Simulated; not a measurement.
# NClSr2, LDA: a self-consistent calculation at fixed positions

Program: an electronic-structure code (development build), plane waves with its own PAW datasets. The cell is disordered. It was generated, and needn't be a real material.

## Input

Lengths are in Å, energies in eV and positions fractional. Keys for the starting density, mixing and convergence are left out.

```yaml
crystal:
  lattice:
    - [4.17952, -0.663727, 0.647358]
    - [-0.385157, 5.420544, -0.26091]
    - [0.350065, -0.421188, 4.25528]
  atoms:
    - { symbol: "N", position: [0.037878, 0.801297, 0.036145] }
    - { symbol: Cl, position: [0.726906, 0.810422, 0.483396] }
    - { symbol: Sr, position: [0.606864, 0.105716, 0.067141] }
    - { symbol: Sr, position: [0.116733, 0.477955, 0.519047] }
kpoints:
  mp_grid: { grid: [5, 4, 4], shift: [0.0, 0.5, 0.5] }
magnetization:
  spin_polarized: false
scf:
  occupations: { method: fermi_dirac }
  lower_state_search: "off"
hamiltonian:
  pseudopotentials: { kind: paw }
  xc: lda
basis:
  ecutwfc: 420
```

## Result

- Free energy: -8306.9776 eV per cell, -2076.7444 eV per atom (its zero depends on the PAW datasets)
- Energy extrapolated to zero smearing: -8306.9316 eV per cell
- Valence electrons: 32
- k-points at the start of the run: 40
- Spin: not polarised

Electrons near each atom are the smooth valence density's integral over a sphere (radii in Å: N 1.02, Cl 1.28, Sr 1.40). The spheres may overlap, only waves up to 11 Å⁻¹ are summed, and the values aren't ionic charges.

| Atom | Electrons |
|---|---|
| N 1 | 4.52 |
| Cl 2 | 6.32 |
| Sr 3 | 8.16 |
| Sr 4 | 8.13 |

Long-wave Fourier components of the smooth valence density, as its integral over the cell times exp(-iG·r), in electrons:

| h k l | d, Å | Re | Im |
|---|---|---|---|
| 0 1 0 | 5.267 | 2.05 | 4.04 |
| 0 0 1 | 4.139 | -1.13 | -3.13 |
| 1 0 0 | 4.065 | 3.02 | 3.41 |
| 1 -1 0 | 3.588 | -5.19 | 2.56 |
| 0 1 -1 | 3.425 | 8.89 | 0.28 |
| 1 0 1 | 3.280 | -1.42 | 2.90 |
| 1 -1 1 | 3.148 | -5.19 | -7.63 |
| 0 1 1 | 3.106 | 7.88 | -4.63 |
| 1 1 0 | 2.943 | -6.29 | 10.5 |
| 0 2 0 | 2.633 | 0.37 | 0.92 |
| 1 0 -1 | 2.627 | -3.66 | 0.29 |
| 1 1 1 | 2.523 | 7.94 | 2.77 |
| 1 -2 0 | 2.447 | -1.38 | -7.58 |
| 1 -1 -1 | 2.417 | -2.04 | -7.46 |

This state isn't known to be the ground state.
